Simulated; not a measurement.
# Ni3Sn3Gd3, PBE: a self-consistent calculation at fixed positions

Program: an electronic-structure code (development build), plane waves with its own PAW datasets. The cell is a known structure type with other elements put in, then strained and with its atoms displaced. It was generated, and needn't be a real material.

## Input

Lengths are in Å, energies in eV and positions fractional. Keys for the starting density, mixing and convergence are left out.

```yaml
crystal:
  lattice:
    - [7.780552, 0.135492, 0.196636]
    - [-3.772936, 6.465093, -0.053473]
    - [0.100952, 0.026585, 3.970907]
  atoms:
    - { symbol: Ni, position: [0.633618, 0.276539, 0.523616] }
    - { symbol: Ni, position: [0.359941, 0.687038, 0.474044] }
    - { symbol: Sn, position: [0.280223, 0.011863, 0.470484] }
    - { symbol: Sn, position: [0.76867, 0.734499, 0.513315] }
    - { symbol: Sn, position: [0.99714, 0.205533, 0.469608] }
    - { symbol: Ni, position: [0.985125, 0.00422, 0.060721] }
    - { symbol: Gd, position: [0.635348, 0.045228, 0.948564] }
    - { symbol: Gd, position: [0.433559, 0.407587, 0.070758] }
    - { symbol: Gd, position: [0.035637, 0.595928, 0.019434] }
kpoints:
  mp_grid: { grid: [3, 3, 5], shift: [0.0, 0.5, 0.5] }
magnetization:
  spin_polarized: false
scf:
  occupations: { method: fermi_dirac }
  lower_state_search: "off"
hamiltonian:
  pseudopotentials: { kind: paw }
  xc: pbe
basis:
  ecutwfc: 420
```

## Result

- Free energy: -63570.5732 eV per cell, -7063.3970 eV per atom (its zero depends on the PAW datasets)
- Energy extrapolated to zero smearing: -63569.2713 eV per cell
- Valence electrons: 150
- k-points at the start of the run: 23
- Spin: not polarised

Electrons near each atom are the smooth valence density's integral over a sphere (radii in Å: Ni 1.38, Sn 1.40, Gd 1.40). The spheres may overlap, only waves up to 11 Å⁻¹ are summed, and the values aren't ionic charges.

| Atom | Electrons |
|---|---|
| Ni 1 | 17.66 |
| Ni 2 | 17.34 |
| Sn 3 | 12.35 |
| Sn 4 | 12.29 |
| Sn 5 | 12.52 |
| Ni 6 | 17.86 |
| Gd 7 | 15.99 |
| Gd 8 | 15.85 |
| Gd 9 | 15.79 |

Long-wave Fourier components of the smooth valence density, as its integral over the cell times exp(-iG·r), in electrons:

| h k l | d, Å | Re | Im |
|---|---|---|---|
| 1 0 0 | 6.782 | -3.29 | 3.47 |
| 1 -1 0 | 6.577 | -0.24 | 0.90 |
| 0 1 0 | 6.529 | 11.0 | -6.14 |
| 0 0 1 | 3.967 | -9.14 | -11.9 |
| 2 -1 0 | 3.885 | 18.1 | 5.27 |
| 1 1 0 | 3.855 | 25.7 | 17.4 |
| 1 -2 0 | 3.742 | 16.9 | 4.54 |
| 1 0 1 | 3.502 | 7.59 | -3.18 |
| 1 -1 1 | 3.453 | 10.3 | -9.68 |
| 0 1 1 | 3.409 | 3.91 | 0.34 |
| 2 0 0 | 3.391 | 18.4 | 0.34 |
| 0 1 -1 | 3.372 | 2.54 | -3.29 |
| 1 0 -1 | 3.352 | 28.4 | 8.52 |
| 1 -1 -1 | 3.343 | 7.97 | 14.0 |

This state isn't known to be the ground state.
